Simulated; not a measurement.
# HDy3In, PBE +U: a self-consistent calculation at fixed positions

Program: an electronic-structure code (development build), plane waves with its own PAW datasets. The cell is a known structure type with other elements put in, at an estimated volume. It was generated, and needn't be a real material.

## Input

Lengths are in Å, energies in eV and positions fractional. Keys for the starting density, mixing and convergence are left out.

```yaml
crystal:
  lattice:
    - [4.85461381, 0.0, 0.0]
    - [0.0, 4.85461381, 0.0]
    - [0.0, 0.0, 4.85461381]
  atoms:
    - { symbol: H, position: [0.5, 0.5, 0.5] }
    - { symbol: Dy, position: [0.5, 0.5, 0.0], spin: -6.79 }
    - { symbol: Dy, position: [0.0, 0.5, 0.5], spin: -6.79 }
    - { symbol: Dy, position: [0.5, 0.0, 0.5], spin: -6.79 }
    - { symbol: In, position: [0.0, 0.0, 0.0] }
kpoints:
  mp_grid: { grid: [4, 4, 4], shift: [0.0, 0.0, 0.0] }
magnetization:
  spin_polarized: true
scf:
  occupations: { method: fermi_dirac }
  lower_state_search: "off"
hamiltonian:
  pseudopotentials: { kind: paw }
  xc: pbe
  hubbard:
    projectors: all-electron-ortho-atomic
    sites: [{ species: Dy, l: f, u_eff: 2.93 }]
basis:
  ecutwfc: 420
```

## Result

- Free energy: -37430.3662 eV per cell, -7486.0732 eV per atom (its zero depends on the PAW datasets)
- Valence electrons: 74
- Spin: collinear
- Total spin moment of the cell: about -15.6 μB

Electrons near each atom are the smooth valence density's integral over a sphere (radii in Å: H 0.66, Dy 1.40, In 1.40). The spheres may overlap, only waves up to 11 Å⁻¹ are summed, and the values aren't ionic charges. The spin moments are the program's own, from other spheres that don't overlap.

| Atom | Electrons | Spin moment, μB |
|---|---|---|
| H 1 | 0.65 | -0.04 |
| Dy 2 | 17.84 | -4.77 |
| Dy 3 | 17.84 | -4.77 |
| Dy 4 | 17.84 | -4.77 |
| In 5 | 11.51 | 0.04 |

Long-wave Fourier components of the smooth valence density, as its integral over the cell times exp(-iG·r), in electrons:

| h k l | d, Å | Re | Im |
|---|---|---|---|
| 0 0 1 | 4.855 | -6.68 | 0.00 |
| 0 1 0 | 4.855 | -6.68 | 0.00 |
| 1 0 0 | 4.855 | -6.68 | 0.00 |
| 0 1 1 | 3.433 | -4.50 | 0.00 |
| 0 1 -1 | 3.433 | -4.50 | 0.00 |
| 1 0 1 | 3.433 | -4.50 | 0.00 |
| 1 0 -1 | 3.433 | -4.50 | 0.00 |
| 1 1 0 | 3.433 | -4.50 | 0.00 |
| 1 -1 0 | 3.433 | -4.50 | 0.00 |
| 1 1 1 | 2.803 | 42.2 | 0.00 |
| 1 1 -1 | 2.803 | 42.2 | 0.00 |
| 1 -1 1 | 2.803 | 42.2 | 0.00 |
| 1 -1 -1 | 2.803 | 42.2 | 0.00 |
| 0 0 2 | 2.427 | 38.3 | 0.00 |

This state isn't known to be the ground state. An open f shell has many self-consistent states, and a run often ends in a higher one.
